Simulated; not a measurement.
# LiCl4, BLYP: a self-consistent calculation at fixed positions

Program: an electronic-structure code (development build), plane waves with its own PAW datasets. The system is an isolated atom, molecule or cluster in a periodic box.

## Input

Lengths are in Å, energies in eV and positions fractional. Keys for the starting density, mixing and convergence are left out.

```yaml
crystal:
  lattice:
    - [13.065923, 0.0, 0.0]
    - [0.0, 13.065923, 0.0]
    - [0.0, 0.0, 13.065923]
  atoms:
    - { symbol: Li, position: [0.5, 0.5, 0.5] }
    - { symbol: Cl, position: [0.59894309, 0.59894309, 0.59894309] }
    - { symbol: Cl, position: [0.59894309, 0.40105691, 0.40105691] }
    - { symbol: Cl, position: [0.40105691, 0.59894309, 0.40105691] }
    - { symbol: Cl, position: [0.40105691, 0.40105691, 0.59894309] }
kpoints:
  mp_grid: { grid: [1, 1, 1], shift: [0.0, 0.0, 0.0] }
magnetization:
  spin_polarized: true
scf:
  occupations: { method: gaussian, width: 0.135 }
hamiltonian:
  pseudopotentials: { kind: paw }
  xc: blyp
basis:
  ecutwfc: 420
```

## Result

- Free energy: -4543.8424 eV per cell, -908.7685 eV per atom (its zero depends on the PAW datasets)
- Energy extrapolated to zero smearing: -4543.7727 eV per cell
- Valence electrons: 31
- k-points at the start of the run: 1
- Spin: collinear
- Total spin moment of the cell: about 3.0 μB

Electrons near each atom are the smooth valence density's integral over a sphere (radii in Å: Li 1.40, Cl 1.28). The spheres may overlap, only waves up to 11 Å⁻¹ are summed, and the values aren't ionic charges. The spin moments are the program's own, from other spheres that don't overlap.

| Atom | Electrons | Spin moment, μB |
|---|---|---|
| Li 1 | 3.31 | -0.01 |
| Cl 2 | 5.92 | 0.51 |
| Cl 3 | 5.92 | 0.51 |
| Cl 4 | 5.92 | 0.51 |
| Cl 5 | 5.92 | 0.51 |

Long-wave Fourier components of the smooth valence density, as its integral over the cell times exp(-iG·r), in electrons:

| h k l | d, Å | Re | Im |
|---|---|---|---|
| 0 0 1 | 13.066 | -24.7 | 0.00 |
| 0 1 0 | 13.066 | -24.7 | 0.00 |
| 1 0 0 | 13.066 | -24.7 | 0.00 |
| 0 1 1 | 9.239 | 19.8 | 0.00 |
| 0 1 -1 | 9.239 | 19.8 | 0.00 |
| 1 0 1 | 9.239 | 19.8 | 0.00 |
| 1 0 -1 | 9.239 | 19.8 | 0.00 |
| 1 1 0 | 9.239 | 19.8 | 0.00 |
| 1 -1 0 | 9.239 | 19.8 | 0.00 |
| 1 1 1 | 7.544 | -16.0 | -4.96 |
| 1 1 -1 | 7.544 | -16.0 | 4.96 |
| 1 -1 1 | 7.544 | -16.0 | 4.96 |
| 1 -1 -1 | 7.544 | -16.0 | -4.96 |
| 0 0 2 | 6.533 | 10.2 | 0.00 |

This state isn't known to be the ground state.
